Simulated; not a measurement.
# VH2F3, PBE0: a self-consistent calculation at fixed positions

Program: an electronic-structure code (development build), plane waves with its own PAW datasets. The system is an isolated atom, molecule or cluster in a periodic box.

## Input

Lengths are in Å, energies in eV and positions fractional. Keys for the starting density, mixing and convergence are left out.

```yaml
crystal:
  lattice:
    - [12.903564, 0.0, 0.0]
    - [0.0, 12.903564, 0.0]
    - [0.0, 0.0, 12.903564]
  atoms:
    - { symbol: V, position: [0.5, 0.5, 0.5] }
    - { symbol: H, position: [0.63641218, 0.5, 0.5] }
    - { symbol: H, position: [0.43179391, 0.618136413, 0.5] }
    - { symbol: F, position: [0.415575961, 0.353773276, 0.5] }
    - { symbol: F, position: [0.5, 0.5, 0.668848077] }
    - { symbol: F, position: [0.5, 0.5, 0.331151923] }
kpoints:
  mp_grid: { grid: [1, 1, 1], shift: [0, 0, 0] }
magnetization:
  spin_polarized: false
scf:
  occupations: { method: fermi_dirac }
hamiltonian:
  pseudopotentials: { kind: paw }
  xc: pbe0
basis:
  ecutwfc: 420
```

## Result

- Free energy: -5362.4221 eV per cell, -893.7370 eV per atom (its zero depends on the PAW datasets)
- Valence electrons: 36
- k-points at the start of the run: 1
- Spin: not polarised

Electrons near each atom are the smooth valence density's integral over a sphere (radii in Å: V 1.40, H 0.66, F 0.96). The spheres may overlap, only waves up to 11 Å⁻¹ are summed, and the values aren't ionic charges.

| Atom | Electrons |
|---|---|
| V 1 | 11.52 |
| H 2 | 0.56 |
| H 3 | 0.56 |
| F 4 | 6.55 |
| F 5 | 6.56 |
| F 6 | 6.56 |

Long-wave Fourier components of the smooth valence density, as its integral over the cell times exp(-iG·r), in electrons:

| h k l | d, Å | Re | Im |
|---|---|---|---|
| 0 0 1 | 12.904 | -27.9 | 0.00 |
| 0 1 0 | 12.904 | -32.2 | -5.08 |
| 1 0 0 | 12.904 | -33.9 | -3.32 |
| 0 1 1 | 9.124 | 24.3 | 5.01 |
| 0 1 -1 | 9.124 | 24.3 | 5.01 |
| 1 0 1 | 9.124 | 25.9 | 3.27 |
| 1 0 -1 | 9.124 | 25.9 | 3.27 |
| 1 1 0 | 9.124 | 28.0 | 6.04 |
| 1 -1 0 | 9.124 | 33.2 | -2.52 |
| 1 1 1 | 7.450 | -20.3 | -5.96 |
| 1 1 -1 | 7.450 | -20.3 | -5.96 |
| 1 -1 1 | 7.450 | -25.4 | 2.48 |
| 1 -1 -1 | 7.450 | -25.4 | 2.48 |
| 0 0 2 | 6.452 | 12.2 | 0.00 |

This state isn't known to be the ground state.
